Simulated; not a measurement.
# O4Ru2, revPBE: a self-consistent calculation at fixed positions

Program: an electronic-structure code (development build), plane waves with its own PAW datasets. The cell is a known structure type with other elements put in, at an estimated volume. It was generated, and needn't be a real material.

## Input

Lengths are in Å, energies in eV and positions fractional. Keys for the starting density, mixing and convergence are left out.

```yaml
crystal:
  lattice:
    - [4.53318679, 0.0, 0.0]
    - [0.0, 4.53318679, 0.0]
    - [0.0, 0.0, 3.20603313]
  atoms:
    - { symbol: O, position: [0.313, 0.313, 0.0] }
    - { symbol: O, position: [0.187, 0.813, 0.5] }
    - { symbol: O, position: [0.687, 0.687, 0.0] }
    - { symbol: O, position: [0.813, 0.187, 0.5] }
    - { symbol: Ru, position: [0.0, 0.0, 0.0] }
    - { symbol: Ru, position: [0.5, 0.5, 0.5] }
kpoints:
  mp_grid: { grid: [4, 4, 6], shift: [0.0, 0.0, 0.5] }
magnetization:
  spin_polarized: false
scf:
  occupations: { method: gaussian, width: 0.2397 }
  lower_state_search: "off"
hamiltonian:
  pseudopotentials: { kind: paw }
  xc: revpbe
basis:
  ecutwfc: 420
```

## Result

- Free energy: -14038.6456 eV per cell, -2339.7743 eV per atom (its zero depends on the PAW datasets)
- Energy extrapolated to zero smearing: -14038.5920 eV per cell
- Valence electrons: 56
- k-points at the start of the run: 18
- Spin: not polarised

Electrons near each atom are the smooth valence density's integral over a sphere (radii in Å: O 0.95, Ru 1.40). The spheres may overlap, only waves up to 11 Å⁻¹ are summed, and the values aren't ionic charges.

| Atom | Electrons |
|---|---|
| O 1 | 5.69 |
| O 2 | 5.69 |
| O 3 | 5.69 |
| O 4 | 5.69 |
| Ru 5 | 15.60 |
| Ru 6 | 15.60 |

Long-wave Fourier components of the smooth valence density, as its integral over the cell times exp(-iG·r), in electrons:

| h k l | d, Å | Re | Im |
|---|---|---|---|
| 1 1 0 | 3.205 | 22.7 | 0.00 |
| 1 -1 0 | 3.205 | 22.7 | 0.00 |
| 0 1 1 | 2.618 | 10.5 | 0.00 |
| 0 1 -1 | 2.618 | 10.5 | 0.00 |
| 1 0 1 | 2.618 | 10.5 | 0.00 |
| 1 0 -1 | 2.618 | 10.5 | 0.00 |
| 1 1 1 | 2.267 | -11.8 | 0.00 |
| 1 1 -1 | 2.267 | -11.8 | 0.00 |
| 1 -1 1 | 2.267 | 11.8 | 0.00 |
| 1 -1 -1 | 2.267 | 11.8 | 0.00 |
| 0 2 0 | 2.267 | 4.23 | 0.00 |
| 2 0 0 | 2.267 | 4.23 | 0.00 |
| 1 2 0 | 2.027 | 8.10 | 0.00 |
| 1 -2 0 | 2.027 | -8.10 | 0.00 |

This state isn't known to be the ground state.
